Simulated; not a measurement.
# Si2Pr2, r2SCAN +U: a self-consistent calculation at fixed positions

Program: an electronic-structure code (development build), plane waves with its own PAW datasets. The cell is a known structure type with other elements put in, then strained and with its atoms displaced. It was generated, and needn't be a real material.

## Input

Lengths are in Å, energies in eV and positions fractional. Keys for the starting density, mixing and convergence are left out.

```yaml
crystal:
  lattice:
    - [4.400378, -0.009062, -0.021203]
    - [2.211372, -5.452731, -0.06722]
    - [0.019101, -0.041333, -4.110796]
  atoms:
    - { symbol: Si, position: [0.408213, 0.164356, 0.757496] }
    - { symbol: Si, position: [0.575749, 0.828524, 0.262584] }
    - { symbol: Pr, position: [0.144775, 0.706386, 0.749801] }
    - { symbol: Pr, position: [0.863844, 0.281497, 0.235266] }
kpoints:
  mp_grid: { grid: [5, 4, 5], shift: [0.0, 0.5, 0.5] }
magnetization:
  spin_polarized: false
scf:
  occupations: { method: fermi_dirac }
hamiltonian:
  pseudopotentials: { kind: paw }
  xc: r2scan
  hubbard:
    projectors: all-electron-ortho-atomic
    sites: [{ species: Pr, l: f, u_eff: 2.38 }]
basis:
  ecutwfc: 500
```

## Result

- Free energy: -15174.0200 eV per cell, -3793.5050 eV per atom (its zero depends on the PAW datasets)
- Energy extrapolated to zero smearing: -15173.9675 eV per cell
- Valence electrons: 34
- k-points at the start of the run: 50
- Spin: not polarised

Electrons near each atom are the smooth valence density's integral over a sphere (radii in Å: Si 1.40, Pr 1.40). The spheres may overlap, only waves up to 11 Å⁻¹ are summed, and the values aren't ionic charges.

| Atom | Electrons |
|---|---|
| Si 1 | 3.27 |
| Si 2 | 3.27 |
| Pr 3 | 10.40 |
| Pr 4 | 10.40 |

Eigenvalues of the Hubbard occupation matrices (for one spin):

- Pr 3 4f: 0.01 0.01 0.01 0.01 0.01 0.03 0.98
- Pr 4 4f: 0.01 0.01 0.01 0.01 0.01 0.03 0.98

Long-wave Fourier components of the smooth valence density, as its integral over the cell times exp(-iG·r), in electrons:

| h k l | d, Å | Re | Im |
|---|---|---|---|
| 0 1 0 | 5.447 | -1.82 | -0.11 |
| 0 0 1 | 4.110 | 0.65 | 0.03 |
| 1 1 0 | 4.086 | 6.00 | -0.16 |
| 1 0 0 | 4.074 | 6.50 | -0.46 |
| 0 1 1 | 3.314 | -9.85 | -1.16 |
| 0 1 -1 | 3.249 | 9.41 | -0.32 |
| 1 1 1 | 2.922 | -9.15 | -0.49 |
| 1 0 1 | 2.895 | 9.39 | 0.15 |
| 1 0 -1 | 2.892 | -8.69 | 0.45 |
| 1 1 -1 | 2.874 | 9.50 | -0.16 |
| 1 2 0 | 2.806 | -8.97 | -0.44 |
| 1 -1 0 | 2.795 | -8.72 | 0.58 |
| 0 2 0 | 2.724 | -9.48 | -0.69 |
| 1 2 1 | 2.341 | -3.78 | -0.29 |

This state isn't known to be the ground state.
